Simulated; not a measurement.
# K2Au4, r2SCAN0: a self-consistent calculation at fixed positions

Program: an electronic-structure code (development build), plane waves with its own PAW datasets. The cell is a known structure type with other elements put in, at an estimated volume. It was generated, and needn't be a real material.

## Input

Lengths are in Å, energies in eV and positions fractional. Keys for the starting density, mixing and convergence are left out.

```yaml
crystal:
  lattice:
    - [0.0, 4.244031, 4.244031]
    - [4.244031, 0.0, 4.244031]
    - [4.244031, 4.244031, 0.0]
  atoms:
    - { symbol: K, position: [0.0, 0.0, 0.0] }
    - { symbol: K, position: [0.25, 0.25, 0.25] }
    - { symbol: Au, position: [0.625, 0.625, 0.625] }
    - { symbol: Au, position: [0.125, 0.625, 0.625] }
    - { symbol: Au, position: [0.625, 0.625, 0.125] }
    - { symbol: Au, position: [0.625, 0.125, 0.625] }
kpoints:
  mp_grid: { grid: [2, 2, 2], shift: [0, 0, 0] }
magnetization:
  spin_polarized: false
scf:
  occupations: { method: methfessel_paxton, width: 0.2748 }
hamiltonian:
  pseudopotentials: { kind: paw }
  xc: r2scan0
basis:
  ecutwfc: 500
```

## Result

The hybrid ran on the mesh above. Its free energy and density were then corrected to a 4×4×4 mesh, by adding the change that an r2SCAN run showed between the two meshes.

- Free energy: -55728.0807 eV per cell, -9288.0135 eV per atom (its zero depends on the PAW datasets)
- Valence electrons: 94
- k-points at the start of the run: 3
- Spin: not polarised

Electrons near each atom are the smooth valence density's integral over a sphere (radii in Å: K 1.40, Au 1.40). The spheres may overlap, only waves up to 11 Å⁻¹ are summed, and the values aren't ionic charges.

| Atom | Electrons |
|---|---|
| K 1 | 7.84 |
| K 2 | 7.84 |
| Au 3 | 17.74 |
| Au 4 | 17.74 |
| Au 5 | 17.74 |
| Au 6 | 17.74 |

Long-wave Fourier components of the smooth valence density, as the integral over the cell of the density times exp(-iG·r), in electrons:

| h k l | d, Å | Re | Im |
|---|---|---|---|
| 0 0 1 | 4.901 | -15.4 | 15.4 |
| 0 1 0 | 4.901 | -15.4 | 15.4 |
| 1 0 0 | 4.901 | -15.4 | 15.4 |
| 1 1 1 | 4.901 | -15.4 | -15.4 |
| 0 1 -1 | 3.001 | 10.0 | 0.00 |
| 1 0 -1 | 3.001 | 10.0 | 0.00 |
| 1 1 2 | 3.001 | 10.0 | 0.00 |
| 1 2 1 | 3.001 | 10.0 | 0.00 |
| 1 -1 0 | 3.001 | 10.0 | 0.00 |
| 2 1 1 | 3.001 | 10.0 | 0.00 |
| 0 1 2 | 2.559 | 18.5 | 18.5 |
| 0 2 1 | 2.559 | 18.5 | 18.5 |
| 1 0 2 | 2.559 | 18.5 | 18.5 |
| 1 1 -1 | 2.559 | 18.5 | -18.5 |

This state isn't known to be the ground state.
